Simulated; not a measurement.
# F6Cs2MnK, r2SCAN: a self-consistent calculation at fixed positions

Program: an electronic-structure code (development build), plane waves with its own PAW datasets. The cell is a slab in vacuum. It was generated, and needn't be a real material.

## Input

Lengths are in Å, energies in eV and positions fractional. Keys for the starting density, mixing and convergence are left out.

```yaml
crystal:
  lattice:
    - [6.113242, 0.0, 0.0]
    - [0.00611, 6.12191, 0.0]
    - [0.0, 0.0, 19.9209245]
  atoms:
    - { symbol: F, position: [0.368377, 0.374992, 0.46936771] }
    - { symbol: F, position: [0.889073, 0.882875, 0.42668703] }
    - { symbol: F, position: [0.590133, 0.61662, 0.55660005] }
    - { symbol: F, position: [0.589255, 0.18545, 0.55209083] }
    - { symbol: F, position: [0.184766, 0.205445, 0.56191688] }
    - { symbol: F, position: [0.188603, 0.589841, 0.57331298] }
    - { symbol: Cs, position: [0.409107, 0.904479, 0.44886685] }
    - { symbol: Cs, position: [0.86071, 0.381321, 0.44438021] }
    - { symbol: Mn, position: [0.379536, 0.431967, 0.56025487] }
    - { symbol: K, position: [0.890886, 0.906184, 0.55368669] }
kpoints:
  mp_grid: { grid: [3, 3, 1], shift: [0.0, 0.5, 0.0] }
magnetization:
  spin_polarized: true
scf:
  occupations: { method: fermi_dirac, width: 0.017 }
hamiltonian:
  pseudopotentials: { kind: paw }
  xc: r2scan
efield:
  axis: 3
  dipole_correction: true
basis:
  ecutwfc: 500
```

## Result

- Free energy: -21686.1706 eV per cell, -2168.6171 eV per atom (its zero depends on the PAW datasets)
- Energy extrapolated to zero smearing: -21686.1706 eV per cell
- Valence electrons: 84
- k-points at the start of the run: 5
- Spin: collinear
- Total spin moment of the cell: about 4.0 μB

Electrons near each atom are the smooth valence density's integral over a sphere (radii in Å: F 0.96, Cs 1.40, Mn 1.40, K 1.40). The spheres may overlap, only waves up to 11 Å⁻¹ are summed, and the values aren't ionic charges. The spin moments are the program's own, from other spheres that don't overlap.

| Atom | Electrons | Spin moment, μB |
|---|---|---|
| F 1 | 6.79 | 0.11 |
| F 2 | 6.69 | 0.00 |
| F 3 | 6.82 | 0.05 |
| F 4 | 6.75 | 0.01 |
| F 5 | 6.77 | 0.02 |
| F 6 | 6.99 | 0.09 |
| Cs 7 | 6.69 | 0.00 |
| Cs 8 | 6.69 | 0.00 |
| Mn 9 | 17.23 | 2.67 |
| K 10 | 7.87 | 0.00 |

Long-wave Fourier components of the smooth valence density, as its integral over the cell times exp(-iG·r), in electrons:

| h k l | d, Å | Re | Im |
|---|---|---|---|
| 0 0 1 | 19.921 | -77.6 | 8.69 |
| 0 0 2 | 9.960 | 59.9 | -16.1 |
| 0 0 3 | 6.640 | -35.2 | 21.0 |
| 0 1 0 | 6.122 | -10.9 | -6.90 |
| 1 0 0 | 6.113 | -10.6 | -8.58 |
| 0 1 1 | 5.852 | 13.0 | 0.41 |
| 0 1 -1 | 5.852 | 7.41 | 13.3 |
| 1 0 1 | 5.844 | 16.5 | 3.47 |
| 1 0 -1 | 5.844 | 4.38 | 12.5 |
| 0 1 2 | 5.216 | -13.2 | 4.63 |
| 0 1 -2 | 5.216 | -3.19 | -18.0 |
| 1 0 2 | 5.210 | -20.4 | 1.76 |
| 1 0 -2 | 5.210 | 0.57 | -14.4 |
| 0 0 4 | 4.980 | 8.73 | -22.6 |

This state isn't known to be the ground state.
